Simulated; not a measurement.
# Si4Pr2, a composed functional: a self-consistent calculation at fixed positions

Program: an electronic-structure code (development build), plane waves with its own PAW datasets. The cell is strained, with displaced atoms. It was generated, and needn't be a real material.

## Input

Lengths are in Å, energies in eV and positions fractional. Keys for the starting density, mixing and convergence are left out.

```yaml
crystal:
  lattice:
    - [0.014485, 4.245296, 0.038433]
    - [4.122298, 0.014485, 0.007214]
    - [2.056504, 2.06656, -6.898929]
  atoms:
    - { symbol: Si, position: [0.416754, 0.45125, 0.165002] }
    - { symbol: Si, position: [0.175207, 0.66432, 0.653774] }
    - { symbol: Si, position: [0.312534, 0.854512, 0.343521] }
    - { symbol: Si, position: [0.564443, 0.59863, 0.839921] }
    - { symbol: Pr, position: [0.006989, 0.023795, 0.967824] }
    - { symbol: Pr, position: [0.728505, 0.23369, 0.497344] }
kpoints:
  mp_grid: { grid: [5, 5, 3], shift: [0.5, 0.5, 0.0] }
magnetization:
  spin_polarized: false
scf:
  occupations: { method: cold, width: 0.2757 }
  lower_state_search: "off"
hamiltonian:
  pseudopotentials: { kind: paw }
  xc: { exchange: { rpbe: 0.63, slater: 0.37 }, correlation: pbe }
basis:
  ecutwfc: 420
```

## Result

- Free energy: -16189.6061 eV per cell, -2698.2677 eV per atom (its zero depends on the PAW datasets)
- Energy extrapolated to zero smearing: -16189.4856 eV per cell
- Valence electrons: 42
- k-points at the start of the run: 38
- Spin: not polarised

Electrons near each atom are the smooth valence density's integral over a sphere (radii in Å: Si 1.40, Pr 1.40). The spheres may overlap, only waves up to 11 Å⁻¹ are summed, and the values aren't ionic charges.

| Atom | Electrons |
|---|---|
| Si 1 | 3.55 |
| Si 2 | 3.66 |
| Si 3 | 3.64 |
| Si 4 | 3.57 |
| Pr 5 | 10.46 |
| Pr 6 | 10.47 |

Long-wave Fourier components of the smooth valence density, as its integral over the cell times exp(-iG·r), in electrons:

| h k l | d, Å | Re | Im |
|---|---|---|---|
| 0 0 1 | 6.921 | -0.48 | 1.95 |
| 1 0 0 | 4.079 | 3.39 | 3.63 |
| 1 0 1 | 4.038 | 5.47 | -3.29 |
| 0 1 0 | 3.954 | 5.21 | -5.11 |
| 0 1 1 | 3.947 | 3.36 | 5.06 |
| 0 0 2 | 3.460 | 10.4 | 2.93 |
| 1 0 -1 | 3.152 | 6.21 | -6.92 |
| 1 0 2 | 3.096 | 4.42 | 7.58 |
| 0 1 -1 | 3.079 | 4.62 | 3.71 |
| 0 1 2 | 3.069 | 6.33 | -3.65 |
| 1 1 1 | 2.967 | 0.14 | -1.57 |
| 1 -1 0 | 2.947 | -0.06 | 0.64 |
| 1 1 0 | 2.742 | 11.1 | 0.11 |
| 1 -1 -1 | 2.721 | 11.3 | -0.11 |

This state isn't known to be the ground state.
